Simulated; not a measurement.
# Si2S2Zr2, PBE: a self-consistent calculation at fixed positions

Program: an electronic-structure code (development build), plane waves with its own PAW datasets. The cell matches entry 1538429 of the Crystallography Open Database, at 1.007 times its volume per atom.

## Input

Lengths are in Å, energies in eV and positions fractional. Keys for the starting density, mixing and convergence are left out.

```yaml
crystal:
  lattice:
    - [3.558658, 0.0, 0.0]
    - [0.0, 3.558658, 0.0]
    - [0.0, 0.0, 8.089682]
  atoms:
    - { symbol: Si, position: [0.0, 0.0, 0.0] }
    - { symbol: Si, position: [0.5, 0.5, 0.0] }
    - { symbol: S, position: [0.0, 0.5, 0.622] }
    - { symbol: S, position: [0.5, 0.0, 0.378] }
    - { symbol: Zr, position: [0.0, 0.5, 0.271] }
    - { symbol: Zr, position: [0.5, 0.0, 0.729] }
kpoints:
  mp_grid: { grid: [5, 5, 3], shift: [0.0, 0.0, 0.0] }
magnetization:
  spin_polarized: false
scf:
  occupations: { method: fermi_dirac, width: 0.0619 }
  lower_state_search: "off"
hamiltonian:
  pseudopotentials: { kind: paw }
  xc: pbe
basis:
  ecutwfc: 420
```

## Result

- Free energy: -11450.7279 eV per cell, -1908.4547 eV per atom (its zero depends on the PAW datasets)
- Energy extrapolated to zero smearing: -11450.7122 eV per cell
- Valence electrons: 44
- k-points at the start of the run: 12
- Spin: not polarised

Electrons near each atom are the smooth valence density's integral over a sphere (radii in Å: Si 1.40, S 1.32, Zr 1.40). The spheres may overlap, only waves up to 11 Å⁻¹ are summed, and the values aren't ionic charges.

| Atom | Electrons |
|---|---|
| Si 1 | 3.60 |
| Si 2 | 3.60 |
| S 3 | 5.48 |
| S 4 | 5.48 |
| Zr 5 | 10.08 |
| Zr 6 | 10.08 |

Long-wave Fourier components of the smooth valence density, as its integral over the cell times exp(-iG·r), in electrons:

| h k l | d, Å | Re | Im |
|---|---|---|---|
| 0 0 1 | 8.090 | -3.74 | 0.00 |
| 0 0 2 | 4.045 | -10.9 | 0.00 |
| 0 1 1 | 3.257 | 0.00 | 8.65 |
| 0 1 -1 | 3.257 | 0.00 | -8.65 |
| 1 0 1 | 3.257 | 0.00 | -8.65 |
| 1 0 -1 | 3.257 | 0.00 | 8.65 |
| 0 0 3 | 2.697 | 8.09 | 0.00 |
| 0 1 2 | 2.672 | 0.00 | 1.66 |
| 0 1 -2 | 2.672 | 0.00 | -1.66 |
| 1 0 2 | 2.672 | 0.00 | -1.66 |
| 1 0 -2 | 2.672 | 0.00 | 1.66 |
| 1 1 0 | 2.516 | -11.9 | 0.00 |
| 1 -1 0 | 2.516 | -11.9 | 0.00 |
| 1 1 1 | 2.403 | 4.36 | 0.00 |

This state isn't known to be the ground state.
